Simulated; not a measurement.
# I5B2Sr2N, r2SCAN: a self-consistent calculation at fixed positions

Program: an electronic-structure code (development build), plane waves with its own PAW datasets. The cell is a stack of two films. It was generated, and needn't be a real material.

## Input

Lengths are in Å, energies in eV and positions fractional. Keys for the starting density, mixing and convergence are left out.

```yaml
crystal:
  lattice:
    - [8.17416, 0.003335, -0.029123]
    - [-0.487003, -4.105805, -0.00528]
    - [-0.031358, 0.015063, 8.852807]
  atoms:
    - { symbol: I, position: [0.621285, 0.309496, 0.417869] }
    - { symbol: I, position: [0.225503, 0.833661, 0.120742] }
    - { symbol: B, position: [0.435179, 0.81914, 0.432626] }
    - { symbol: B, position: [0.425526, 0.346024, 0.149847] }
    - { symbol: I, position: [0.139081, 0.275208, 0.423046] }
    - { symbol: I, position: [0.720562, 0.832305, 0.149081] }
    - { symbol: I, position: [0.815, 0.453833, 0.837097] }
    - { symbol: Sr, position: [0.458589, 0.825924, 0.908119] }
    - { symbol: Sr, position: [0.125311, 0.138833, 0.757243] }
    - { symbol: "N", position: [0.338411, 0.729534, 0.669028] }
kpoints:
  mp_grid: { grid: [3, 5, 2], shift: [0.0, 0.0, 0.5] }
magnetization:
  spin_polarized: false
scf:
  occupations: { method: fermi_dirac }
  lower_state_search: "off"
hamiltonian:
  pseudopotentials: { kind: paw }
  xc: r2scan
basis:
  ecutwfc: 500
```

## Result

- Free energy: -45442.9964 eV per cell, -4544.2996 eV per atom (its zero depends on the PAW datasets)
- Energy extrapolated to zero smearing: -45442.8761 eV per cell
- Valence electrons: 116
- k-points at the start of the run: 15
- Spin: not polarised

Electrons near each atom are the smooth valence density's integral over a sphere (radii in Å: I 1.40, B 1.15, Sr 1.40, N 1.02). The spheres may overlap, only waves up to 11 Å⁻¹ are summed, and the values aren't ionic charges.

| Atom | Electrons |
|---|---|
| I 1 | 14.99 |
| I 2 | 15.18 |
| B 3 | 2.05 |
| B 4 | 2.11 |
| I 5 | 15.10 |
| I 6 | 15.13 |
| I 7 | 15.16 |
| Sr 8 | 8.26 |
| Sr 9 | 8.04 |
| N 10 | 4.48 |

Long-wave Fourier components of the smooth valence density, as its integral over the cell times exp(-iG·r), in electrons:

| h k l | d, Å | Re | Im |
|---|---|---|---|
| 0 0 1 | 8.853 | 5.84 | -10.7 |
| 1 0 0 | 8.117 | -5.05 | -1.54 |
| 1 0 -1 | 6.005 | 0.93 | -1.51 |
| 1 0 1 | 5.960 | -1.54 | 14.8 |
| 0 0 2 | 4.426 | -0.53 | 10.4 |
| 0 1 0 | 4.106 | -0.11 | -0.69 |
| 2 0 0 | 4.058 | -27.9 | -20.4 |
| 1 0 -2 | 3.898 | 3.92 | -6.29 |
| 1 0 2 | 3.874 | -18.8 | -4.29 |
| 1 -1 0 | 3.852 | -5.70 | -3.20 |
| 0 1 -1 | 3.729 | 3.76 | 42.4 |
| 0 1 1 | 3.720 | 13.8 | 21.5 |
| 2 0 -1 | 3.700 | 9.07 | 9.93 |
| 2 0 1 | 3.679 | -34.9 | 30.1 |

This state isn't known to be the ground state.
